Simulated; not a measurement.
# Li4Hg6Pr2, PBE: a self-consistent calculation at fixed positions

Program: an electronic-structure code (development build), plane waves with its own PAW datasets. The cell is a known structure type with other elements put in, at an estimated volume. It was generated, and needn't be a real material.

## Input

Lengths are in Å, energies in eV and positions fractional. Keys for the starting density, mixing and convergence are left out.

```yaml
crystal:
  lattice:
    - [5.69444497, 2.64864754, 0.0]
    - [-5.69444497, 7.9459446, 0.0]
    - [0.0, 0.0, -4.15694385]
  atoms:
    - { symbol: Li, position: [0.48925, 0.17025, 0.5], spin: 0.0 }
    - { symbol: Li, position: [0.98925, 0.67025, 0.5], spin: 0.0 }
    - { symbol: Li, position: [0.01075, 0.32975, 0.5], spin: 0.0 }
    - { symbol: Li, position: [0.51075, 0.82975, 0.5], spin: 0.0 }
    - { symbol: Hg, position: [0.25, 0.25, 0.0], spin: 0.0 }
    - { symbol: Hg, position: [0.75, 0.75, 0.0], spin: 0.0 }
    - { symbol: Hg, position: [0.28535, 0.57155, 0.5], spin: 0.0 }
    - { symbol: Hg, position: [0.78535, 0.07155, 0.5], spin: 0.0 }
    - { symbol: Hg, position: [0.21465, 0.92845, 0.5], spin: 0.0 }
    - { symbol: Hg, position: [0.71465, 0.42845, 0.5], spin: 0.0 }
    - { symbol: Pr, position: [0.0, 0.0, 0.0], spin: 2.0 }
    - { symbol: Pr, position: [0.5, 0.5, 0.0], spin: 2.0 }
kpoints:
  mp_grid: { grid: [3, 2, 4], shift: [0.5, 0.5, 0.0] }
magnetization:
  spin_polarized: true
scf:
  occupations: { method: fermi_dirac }
hamiltonian:
  pseudopotentials: { kind: paw }
  xc: pbe
basis:
  ecutwfc: 420
```

## Result

- Free energy: -97562.4013 eV per cell, -8130.2001 eV per atom (its zero depends on the PAW datasets)
- Energy extrapolated to zero smearing: -97562.1983 eV per cell
- Valence electrons: 158
- k-points at the start of the run: 12 (the crystal's symmetry wasn't imposed)
- Spin: collinear
- Total spin moment of the cell: about 5.3 μB

Electrons near each atom are the smooth valence density's integral over a sphere (radii in Å: Li 1.40, Hg 1.40, Pr 1.40). The spheres may overlap, only waves up to 11 Å⁻¹ are summed, and the values aren't ionic charges. The spin moments are the program's own, from other spheres that don't overlap.

| Atom | Electrons | Spin moment, μB |
|---|---|---|
| Li 1 | 3.11 | 0.00 |
| Li 2 | 3.11 | 0.00 |
| Li 3 | 3.11 | 0.00 |
| Li 4 | 3.11 | 0.00 |
| Hg 5 | 18.82 | 0.03 |
| Hg 6 | 18.82 | 0.03 |
| Hg 7 | 18.88 | 0.01 |
| Hg 8 | 18.88 | 0.01 |
| Hg 9 | 18.88 | 0.01 |
| Hg 10 | 18.88 | 0.01 |
| Pr 11 | 11.03 | 2.13 |
| Pr 12 | 11.03 | 2.13 |

Long-wave Fourier components of the smooth valence density, as its integral over the cell times exp(-iG·r), in electrons:

| h k l | d, Å | Re | Im |
|---|---|---|---|
| 1 -1 0 | 5.694 | 34.8 | 0.00 |
| 0 2 0 | 4.803 | 21.0 | 0.00 |
| 1 1 0 | 4.803 | 21.0 | 0.00 |
| 0 0 1 | 4.157 | -23.4 | 0.00 |
| 1 -1 1 | 3.357 | 55.6 | 0.00 |
| 1 -1 -1 | 3.357 | 55.6 | 0.00 |
| 0 2 1 | 3.143 | -42.1 | 0.00 |
| 0 2 -1 | 3.143 | -42.1 | 0.00 |
| 1 1 1 | 3.143 | -42.1 | 0.00 |
| 1 1 -1 | 3.143 | -42.1 | 0.00 |
| 1 -3 0 | 3.086 | -52.2 | 0.00 |
| 2 0 0 | 3.086 | -52.3 | 0.00 |
| 2 -2 0 | 2.847 | -12.8 | 0.00 |
| 1 3 0 | 2.649 | 82.5 | 0.00 |

This state isn't known to be the ground state. An open f shell has many self-consistent states, and a run often ends in a higher one.
